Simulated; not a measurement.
# Rb2LuF6V, r2SCAN: a self-consistent calculation at fixed positions

Program: an electronic-structure code (development build), plane waves with its own PAW datasets. The cell is a known structure type with other elements put in, at an estimated volume. It was generated, and needn't be a real material.

## Input

Lengths are in Å, energies in eV and positions fractional. Keys for the starting density, mixing and convergence are left out.

```yaml
crystal:
  lattice:
    - [0.0, 4.307526, 4.307526]
    - [4.307526, 0.0, 4.307526]
    - [4.307526, 4.307526, 0.0]
  atoms:
    - { symbol: Rb, position: [0.25, 0.25, 0.25] }
    - { symbol: Rb, position: [0.75, 0.75, 0.75] }
    - { symbol: Lu, position: [0.5, 0.5, 0.5] }
    - { symbol: F, position: [0.78, 0.22, 0.22] }
    - { symbol: F, position: [0.22, 0.78, 0.22] }
    - { symbol: F, position: [0.22, 0.78, 0.78] }
    - { symbol: F, position: [0.78, 0.22, 0.78] }
    - { symbol: F, position: [0.22, 0.22, 0.78] }
    - { symbol: F, position: [0.78, 0.78, 0.22] }
    - { symbol: V, position: [0.0, 0.0, 0.0] }
kpoints:
  mp_grid: { grid: [4, 4, 4], shift: [0.0, 0.0, 0.0] }
magnetization:
  spin_polarized: false
scf:
  occupations: { method: cold, width: 0.1563 }
  lower_state_search: "off"
hamiltonian:
  pseudopotentials: { kind: paw }
  xc: r2scan
basis:
  ecutwfc: 500
```

## Result

- Free energy: -29084.8244 eV per cell, -2908.4824 eV per atom (its zero depends on the PAW datasets)
- Energy extrapolated to zero smearing: -29084.8242 eV per cell
- Valence electrons: 98
- k-points at the start of the run: 8
- Spin: not polarised

Electrons near each atom are the smooth valence density's integral over a sphere (radii in Å: Rb 1.40, Lu 1.40, F 0.96, V 1.40). The spheres may overlap, only waves up to 11 Å⁻¹ are summed, and the values aren't ionic charges.

| Atom | Electrons |
|---|---|
| Rb 1 | 7.49 |
| Rb 2 | 7.49 |
| Lu 3 | 22.79 |
| F 4 | 6.77 |
| F 5 | 6.77 |
| F 6 | 6.77 |
| F 7 | 6.77 |
| F 8 | 6.77 |
| F 9 | 6.77 |
| V 10 | 13.58 |

Long-wave Fourier components of the smooth valence density, as its integral over the cell times exp(-iG·r), in electrons:

| h k l | d, Å | Re | Im |
|---|---|---|---|
| 0 0 1 | 4.974 | -3.13 | 0.00 |
| 0 1 0 | 4.974 | -3.13 | 0.00 |
| 1 0 0 | 4.974 | -3.13 | 0.00 |
| 1 1 1 | 4.974 | -3.13 | 0.00 |
| 0 1 1 | 4.308 | 32.0 | 0.00 |
| 1 0 1 | 4.308 | 32.0 | 0.00 |
| 1 1 0 | 4.308 | 32.0 | 0.00 |
| 0 1 -1 | 3.046 | 24.7 | 0.00 |
| 1 0 -1 | 3.046 | 24.7 | 0.00 |
| 1 1 2 | 3.046 | 24.7 | 0.00 |
| 1 2 1 | 3.046 | 24.7 | 0.00 |
| 1 -1 0 | 3.046 | 24.7 | 0.00 |
| 2 1 1 | 3.046 | 24.7 | 0.00 |
| 0 1 2 | 2.598 | -9.87 | 0.00 |

This state isn't known to be the ground state.
